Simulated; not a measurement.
# Ag3Ca3As3, PBE: a self-consistent calculation at fixed positions

Program: an electronic-structure code (development build), plane waves with its own PAW datasets. The cell is strained, with displaced atoms. It was generated, and needn't be a real material.

## Input

Lengths are in Å, energies in eV and positions fractional. Keys for the starting density, mixing and convergence are left out.

```yaml
crystal:
  lattice:
    - [7.242011, 0.032832, 0.054399]
    - [-3.592572, 6.393664, -0.028771]
    - [0.032244, -0.001076, 4.254429]
  atoms:
    - { symbol: Ag, position: [0.2283, 0.006084, 0.013155] }
    - { symbol: Ag, position: [0.729461, 0.731932, 0.981887] }
    - { symbol: Ag, position: [0.987616, 0.244717, 0.009486] }
    - { symbol: Ca, position: [0.592379, 0.007235, 0.472799] }
    - { symbol: Ca, position: [0.375675, 0.39087, 0.49492] }
    - { symbol: Ca, position: [0.002018, 0.587434, 0.497526] }
    - { symbol: As, position: [0.324542, 0.665522, 0.004599] }
    - { symbol: As, position: [0.661296, 0.331519, 0.044121] }
    - { symbol: As, position: [0.976064, 0.005556, 0.540395] }
kpoints:
  mp_grid: { grid: [3, 3, 4], shift: [0.5, 0.5, 0.5] }
magnetization:
  spin_polarized: false
scf:
  occupations: { method: gaussian, width: 0.2445 }
  lower_state_search: "off"
hamiltonian:
  pseudopotentials: { kind: paw }
  xc: pbe
basis:
  ecutwfc: 420
```

## Result

- Free energy: -42797.4502 eV per cell, -4755.2722 eV per atom (its zero depends on the PAW datasets)
- Energy extrapolated to zero smearing: -42797.4502 eV per cell
- Valence electrons: 132
- k-points at the start of the run: 18
- Spin: not polarised

Electrons near each atom are the smooth valence density's integral over a sphere (radii in Å: Ag 1.40, Ca 1.40, As 1.40). The spheres may overlap, only waves up to 11 Å⁻¹ are summed, and the values aren't ionic charges.

| Atom | Electrons |
|---|---|
| Ag 1 | 18.02 |
| Ag 2 | 18.05 |
| Ag 3 | 18.10 |
| Ca 4 | 8.49 |
| Ca 5 | 8.47 |
| Ca 6 | 8.44 |
| As 7 | 14.10 |
| As 8 | 14.11 |
| As 9 | 14.13 |

Long-wave Fourier components of the smooth valence density, as the integral over the cell of the density times exp(-iG·r), in electrons:

| h k l | d, Å | Re | Im |
|---|---|---|---|
| 0 1 0 | 6.410 | 10.5 | -2.69 |
| 1 0 0 | 6.329 | 12.7 | 1.37 |
| 1 -1 0 | 6.281 | 12.7 | 3.31 |
| 0 0 1 | 4.254 | 36.6 | -2.65 |
| 1 1 0 | 3.695 | 13.1 | -15.6 |
| 1 -2 0 | 3.666 | 13.1 | -12.9 |
| 2 -1 0 | 3.621 | 9.02 | 15.3 |
| 1 0 1 | 3.552 | -4.24 | 3.99 |
| 0 1 -1 | 3.546 | 0.12 | -1.29 |
| 1 -1 1 | 3.544 | -4.28 | 4.50 |
| 0 1 1 | 3.543 | -9.67 | 3.21 |
| 1 0 -1 | 3.510 | -3.57 | -4.59 |
| 1 -1 -1 | 3.501 | 1.20 | -8.75 |
| 0 2 0 | 3.205 | -3.34 | -5.84 |

This state isn't known to be the ground state.
